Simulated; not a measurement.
# O3RuSr2, r2SCAN with spin-orbit coupling: a self-consistent calculation at fixed positions

Program: an electronic-structure code (development build), plane waves with its own PAW datasets. The cell is a known structure type with other elements put in, at an estimated volume. It was generated, and needn't be a real material.

## Input

Lengths are in Å, energies in eV and positions fractional. Keys for the starting density, mixing and convergence are left out.

```yaml
crystal:
  lattice:
    - [0.0, 3.557018, 0.0]
    - [4.005288, 0.0, 0.0]
    - [2.002644, 1.778509, -6.456203]
  atoms:
    - { symbol: O, position: [0.0, 0.5, 0.0] }
    - { symbol: Ru, position: [0.0, 0.0, 0.0], spin: 2, spin_axis: [0.28651, 0.25445, -0.92367] }
    - { symbol: O, position: [0.161, 0.161, 0.678] }
    - { symbol: O, position: [0.839, 0.839, 0.322] }
    - { symbol: Sr, position: [0.353, 0.353, 0.294] }
    - { symbol: Sr, position: [0.647, 0.647, 0.706] }
kpoints:
  mp_grid: { grid: [5, 5, 3], shift: [0.5, 0.5, 0.0] }
magnetization:
  noncollinear: true
  spin_orbit: true
scf:
  occupations: { method: gaussian, width: 0.0113 }
hamiltonian:
  pseudopotentials: { kind: paw_fr }
  xc: r2scan
basis:
  ecutwfc: 500
```

## Result

- Free energy: -14697.0855 eV per cell, -2449.5143 eV per atom (its zero depends on the PAW datasets)
- Energy extrapolated to zero smearing: -14697.0855 eV per cell
- Valence electrons: 54
- k-points at the start of the run: 38
- Spin: spinor wavefunctions
- Total spin moment of the cell: about (0.6, 0.5, -1.8) μB

Electrons near each atom are the smooth valence density's integral over a sphere (radii in Å: O 0.95, Ru 1.40, Sr 1.40). The spheres may overlap, only waves up to 11 Å⁻¹ are summed, and the values aren't ionic charges. The spin moments are the program's own, under a smooth weight round each atom that overlaps its neighbours', so an atom can show some of a neighbour's spin and they needn't add up to the total.

| Atom | Electrons | Spin moment (x, y, z), μB |
|---|---|---|
| O 1 | 5.77 | 0.10, 0.09, -0.32 |
| Ru 2 | 15.27 | 0.41, 0.36, -1.32 |
| O 3 | 5.67 | 0.04, 0.03, -0.12 |
| O 4 | 5.67 | 0.04, 0.03, -0.12 |
| Sr 5 | 8.11 | 0.00, 0.00, 0.01 |
| Sr 6 | 8.11 | 0.00, 0.00, 0.01 |

Long-wave Fourier components of the smooth valence density, as its integral over the cell times exp(-iG·r), in electrons:

| h k l | d, Å | Re | Im |
|---|---|---|---|
| 0 0 1 | 6.456 | 10.4 | 0.00 |
| 0 1 0 | 3.825 | 4.75 | 0.00 |
| 0 1 1 | 3.825 | 4.75 | 0.00 |
| 1 0 0 | 3.429 | 14.0 | 0.00 |
| 1 0 1 | 3.429 | 14.0 | 0.00 |
| 0 0 2 | 3.228 | 0.45 | 0.00 |
| 0 1 2 | 2.932 | 4.52 | 0.00 |
| 0 1 -1 | 2.932 | 4.52 | 0.00 |
| 1 0 2 | 2.742 | 12.2 | 0.00 |
| 1 0 -1 | 2.742 | 12.2 | 0.00 |
| 1 1 1 | 2.660 | 20.6 | 0.00 |
| 1 -1 0 | 2.660 | 20.6 | 0.00 |
| 1 1 0 | 2.459 | -1.51 | 0.00 |
| 1 1 2 | 2.459 | -1.51 | 0.00 |

This state isn't known to be the ground state.
